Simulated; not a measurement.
# Cr2N2, PBE +U: a self-consistent calculation at fixed positions

Program: an electronic-structure code (development build), plane waves with its own PAW datasets. The cell is a known structure type with other elements put in, at an estimated volume. It was generated, and needn't be a real material.

## Input

Lengths are in Å, energies in eV and positions fractional. Keys for the starting density, mixing and convergence are left out.

```yaml
crystal:
  lattice:
    - [2.23240794, 2.23240794, 0.0]
    - [-2.23240794, 2.23240794, 0.0]
    - [0.0, 0.0, 4.46481588]
  atoms:
    - { symbol: Cr, position: [0.0, 0.0, 0.0], spin: 3.0 }
    - { symbol: Cr, position: [0.5, 0.5, 0.5], spin: 3.0 }
    - { symbol: "N", position: [0.5, 0.0, 0.25] }
    - { symbol: "N", position: [0.0, 0.5, 0.75] }
kpoints:
  mp_grid: { grid: [6, 6, 4], shift: [0.5, 0.5, 0.5] }
magnetization:
  spin_polarized: true
scf:
  occupations: { method: fermi_dirac, width: 0.0799 }
hamiltonian:
  pseudopotentials: { kind: paw }
  xc: pbe
  hubbard:
    projectors: all-electron-ortho-atomic
    sites: [{ species: Cr, l: d, u_eff: 4.95 }]
basis:
  ecutwfc: 420
```

## Result

- Free energy: -7517.7315 eV per cell, -1879.4329 eV per atom (its zero depends on the PAW datasets)
- Energy extrapolated to zero smearing: -7517.7147 eV per cell
- Valence electrons: 38
- k-points at the start of the run: 12
- Spin: collinear
- Total spin moment of the cell: about 6.0 μB

Electrons near each atom are the smooth valence density's integral over a sphere (radii in Å: Cr 1.40, N 1.02). The spheres may overlap, only waves up to 11 Å⁻¹ are summed, and the values aren't ionic charges. The spin moments are the program's own, from other spheres that don't overlap.

| Atom | Electrons | Spin moment, μB |
|---|---|---|
| Cr 1 | 14.15 | 2.65 |
| Cr 2 | 14.15 | 2.65 |
| N 3 | 5.06 | -0.44 |
| N 4 | 5.06 | -0.44 |

Long-wave Fourier components of the smooth valence density, as its integral over the cell times exp(-iG·r), in electrons:

| h k l | d, Å | Re | Im |
|---|---|---|---|
| 0 1 1 | 2.578 | 16.8 | -6.07 |
| 0 1 -1 | 2.578 | 16.8 | 6.07 |
| 1 0 1 | 2.578 | 16.8 | 6.07 |
| 1 0 -1 | 2.578 | 16.8 | -6.07 |
| 0 0 2 | 2.232 | 9.95 | 0.00 |
| 1 1 0 | 2.232 | 9.94 | 0.00 |
| 1 -1 0 | 2.232 | 9.94 | 0.00 |
| 0 2 0 | 1.579 | 12.2 | 0.00 |
| 1 1 2 | 1.579 | 12.2 | 0.00 |
| 1 1 -2 | 1.579 | 12.2 | 0.00 |
| 1 -1 2 | 1.579 | 12.2 | 0.00 |
| 1 -1 -2 | 1.579 | 12.2 | 0.00 |
| 2 0 0 | 1.579 | 12.2 | 0.00 |
| 0 1 3 | 1.346 | 7.36 | 1.39 |

This state isn't known to be the ground state.
